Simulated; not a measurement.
# Zr2Br2, r2SCAN: a self-consistent calculation at fixed positions

Program: an electronic-structure code (development build), plane waves with its own PAW datasets. The cell matches entry 4343762 of the Crystallography Open Database, at 0.988 times its volume per atom.

## Input

Lengths are in Å, energies in eV and positions fractional. Keys for the starting density, mixing and convergence are left out.

```yaml
crystal:
  lattice:
    - [3.488471, 0.0, 0.0]
    - [-1.744235, 3.021111, 0.0]
    - [-1.744235, 1.007037, 9.317924]
  atoms:
    - { symbol: Zr, position: [0.2092, 0.7908, 0.6276] }
    - { symbol: Zr, position: [0.7908, 0.2092, 0.3724] }
    - { symbol: Br, position: [0.3917, 0.6083, 0.1751] }
    - { symbol: Br, position: [0.6083, 0.3917, 0.8249] }
kpoints:
  mp_grid: { grid: [6, 6, 2], shift: [0.5, 0.5, 0.5] }
magnetization:
  spin_polarized: false
scf:
  occupations: { method: fermi_dirac }
  lower_state_search: "off"
hamiltonian:
  pseudopotentials: { kind: paw }
  xc: r2scan
basis:
  ecutwfc: 500
```

## Result

- Free energy: -13980.4485 eV per cell, -3495.1121 eV per atom (its zero depends on the PAW datasets)
- Energy extrapolated to zero smearing: -13980.4327 eV per cell
- Valence electrons: 38
- k-points at the start of the run: 21
- Spin: not polarised

Electrons near each atom are the smooth valence density's integral over a sphere (radii in Å: Zr 1.40, Br 1.40). The spheres may overlap, only waves up to 11 Å⁻¹ are summed, and the values aren't ionic charges.

| Atom | Electrons |
|---|---|
| Zr 1 | 9.96 |
| Zr 2 | 9.96 |
| Br 3 | 6.24 |
| Br 4 | 6.24 |

Long-wave Fourier components of the smooth valence density, as its integral over the cell times exp(-iG·r), in electrons:

| h k l | d, Å | Re | Im |
|---|---|---|---|
| 0 0 1 | 9.318 | -9.56 | 0.00 |
| 0 0 2 | 4.659 | -5.98 | 0.00 |
| 0 0 3 | 3.106 | 2.91 | 0.00 |
| 0 1 0 | 3.004 | -1.43 | 0.00 |
| 1 0 0 | 3.004 | -1.43 | 0.00 |
| 1 -1 -1 | 3.004 | -1.43 | 0.00 |
| 0 1 1 | 2.953 | -8.84 | 0.00 |
| 1 0 -1 | 2.953 | -8.84 | 0.00 |
| 1 -1 0 | 2.953 | -8.83 | 0.00 |
| 1 -1 -2 | 2.773 | 0.96 | 0.00 |
| 0 1 -1 | 2.773 | 0.96 | 0.00 |
| 1 0 1 | 2.773 | 0.96 | 0.00 |
| 1 -1 1 | 2.658 | 13.8 | 0.00 |
| 0 1 2 | 2.658 | 13.8 | 0.00 |

This state isn't known to be the ground state.
